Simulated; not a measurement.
# CdCl4, B3LYP: a self-consistent calculation at fixed positions

Program: an electronic-structure code (development build), plane waves with its own PAW datasets. The system is an isolated atom, molecule or cluster in a periodic box.

## Input

Lengths are in Å, energies in eV and positions fractional. Keys for the starting density, mixing and convergence are left out.

```yaml
crystal:
  lattice:
    - [14.215812, 0.0, 0.0]
    - [0.0, 14.215812, 0.0]
    - [0.0, 0.0, 14.215812]
  atoms:
    - { symbol: Cd, position: [0.5, 0.5, 0.5] }
    - { symbol: Cl, position: [0.591182332, 0.591182332, 0.591182332] }
    - { symbol: Cl, position: [0.591182332, 0.408817668, 0.408817668] }
    - { symbol: Cl, position: [0.408817668, 0.591182332, 0.408817668] }
    - { symbol: Cl, position: [0.408817668, 0.408817668, 0.591182332] }
kpoints:
  mp_grid: { grid: [1, 1, 1], shift: [0, 0, 0] }
magnetization:
  spin_polarized: false
scf:
  occupations: { method: gaussian, width: 0.0784 }
hamiltonian:
  pseudopotentials: { kind: paw }
  xc: b3lyp
basis:
  ecutwfc: 420
```

## Result

- Free energy: -12606.9375 eV per cell, -2521.3875 eV per atom (its zero depends on the PAW datasets)
- Valence electrons: 48
- Spin: not polarised

Electrons near each atom are the smooth valence density's integral over a sphere (radii in Å: Cd 1.40, Cl 1.28). The spheres may overlap, only waves up to 11 Å⁻¹ are summed, and the values aren't ionic charges.

| Atom | Electrons |
|---|---|
| Cd 1 | 19.22 |
| Cl 2 | 6.13 |
| Cl 3 | 6.13 |
| Cl 4 | 6.13 |
| Cl 5 | 6.13 |

Long-wave Fourier components of the smooth valence density, as its integral over the cell times exp(-iG·r), in electrons:

| h k l | d, Å | Re | Im |
|---|---|---|---|
| 0 0 1 | 14.216 | -42.3 | 0.00 |
| 0 1 0 | 14.216 | -42.3 | 0.00 |
| 1 0 0 | 14.216 | -42.3 | 0.00 |
| 0 1 1 | 10.052 | 37.6 | 0.00 |
| 0 1 -1 | 10.052 | 37.6 | 0.00 |
| 1 0 1 | 10.052 | 37.6 | 0.00 |
| 1 0 -1 | 10.052 | 37.6 | 0.00 |
| 1 1 0 | 10.052 | 37.6 | 0.00 |
| 1 -1 0 | 10.052 | 37.6 | 0.00 |
| 1 1 1 | 8.207 | -33.7 | -4.05 |
| 1 1 -1 | 8.207 | -33.7 | 4.05 |
| 1 -1 1 | 8.207 | -33.7 | 4.05 |
| 1 -1 -1 | 8.207 | -33.7 | -4.05 |
| 0 0 2 | 7.108 | 28.4 | 0.00 |

This state isn't known to be the ground state.
